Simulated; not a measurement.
# VN2F6, PBE: a self-consistent calculation at fixed positions

Program: an electronic-structure code (development build), plane waves with its own PAW datasets. The cell is a known structure type with other elements put in, then strained and with its atoms displaced. It was generated, and needn't be a real material.

## Input

Lengths are in Å, energies in eV and positions fractional. Keys for the starting density, mixing and convergence are left out.

```yaml
crystal:
  lattice:
    - [3.039535, 5.222912, -0.133394]
    - [-2.956652, 5.17506, -0.098633]
    - [-0.027046, -0.104229, 4.504474]
  atoms:
    - { symbol: V, position: [0.99135, 0.001367, 0.973104] }
    - { symbol: "N", position: [0.652321, 0.656368, 0.680723] }
    - { symbol: "N", position: [0.345006, 0.312922, 0.300872] }
    - { symbol: F, position: [0.308719, 0.874692, 0.235268] }
    - { symbol: F, position: [0.830951, 0.296744, 0.259221] }
    - { symbol: F, position: [0.853727, 0.803865, 0.182524] }
    - { symbol: F, position: [0.1541, 0.142001, 0.759085] }
    - { symbol: F, position: [0.134704, 0.698919, 0.786065] }
    - { symbol: F, position: [0.688387, 0.13548, 0.755056] }
kpoints:
  mp_grid: { grid: [4, 4, 4], shift: [0.0, 0.5, 0.5] }
magnetization:
  spin_polarized: false
scf:
  occupations: { method: fermi_dirac }
  lower_state_search: "off"
hamiltonian:
  pseudopotentials: { kind: paw }
  xc: pbe
basis:
  ecutwfc: 420
```

## Result

- Free energy: -8514.3672 eV per cell, -946.0408 eV per atom (its zero depends on the PAW datasets)
- Energy extrapolated to zero smearing: -8514.0102 eV per cell
- Valence electrons: 65
- k-points at the start of the run: 32
- Spin: not polarised

Electrons near each atom are the smooth valence density's integral over a sphere (radii in Å: V 1.40, N 1.02, F 0.96). The spheres may overlap, only waves up to 11 Å⁻¹ are summed, and the values aren't ionic charges.

| Atom | Electrons |
|---|---|
| V 1 | 13.15 |
| N 2 | 3.86 |
| N 3 | 3.86 |
| F 4 | 6.55 |
| F 5 | 6.57 |
| F 6 | 6.55 |
| F 7 | 6.59 |
| F 8 | 6.64 |
| F 9 | 6.60 |

Long-wave Fourier components of the smooth valence density, as its integral over the cell times exp(-iG·r), in electrons:

| h k l | d, Å | Re | Im |
|---|---|---|---|
| 1 0 0 | 5.228 | 16.1 | 1.14 |
| 1 1 0 | 5.194 | 14.6 | 0.08 |
| 0 1 0 | 5.158 | 17.7 | 0.29 |
| 0 0 1 | 4.501 | 11.7 | 1.82 |
| 1 1 -1 | 3.481 | 13.1 | 1.12 |
| 1 0 -1 | 3.467 | 9.79 | -2.18 |
| 0 1 -1 | 3.413 | 9.34 | 0.98 |
| 0 1 1 | 3.370 | 12.4 | 5.96 |
| 1 0 1 | 3.357 | 14.1 | 2.56 |
| 1 1 1 | 3.328 | 4.76 | 5.85 |
| 2 1 0 | 3.019 | 3.03 | 2.81 |
| 1 -1 0 | 2.998 | 4.16 | -3.49 |
| 1 2 0 | 2.979 | 3.75 | -3.79 |
| 2 0 0 | 2.614 | -8.21 | 0.10 |

This state isn't known to be the ground state.
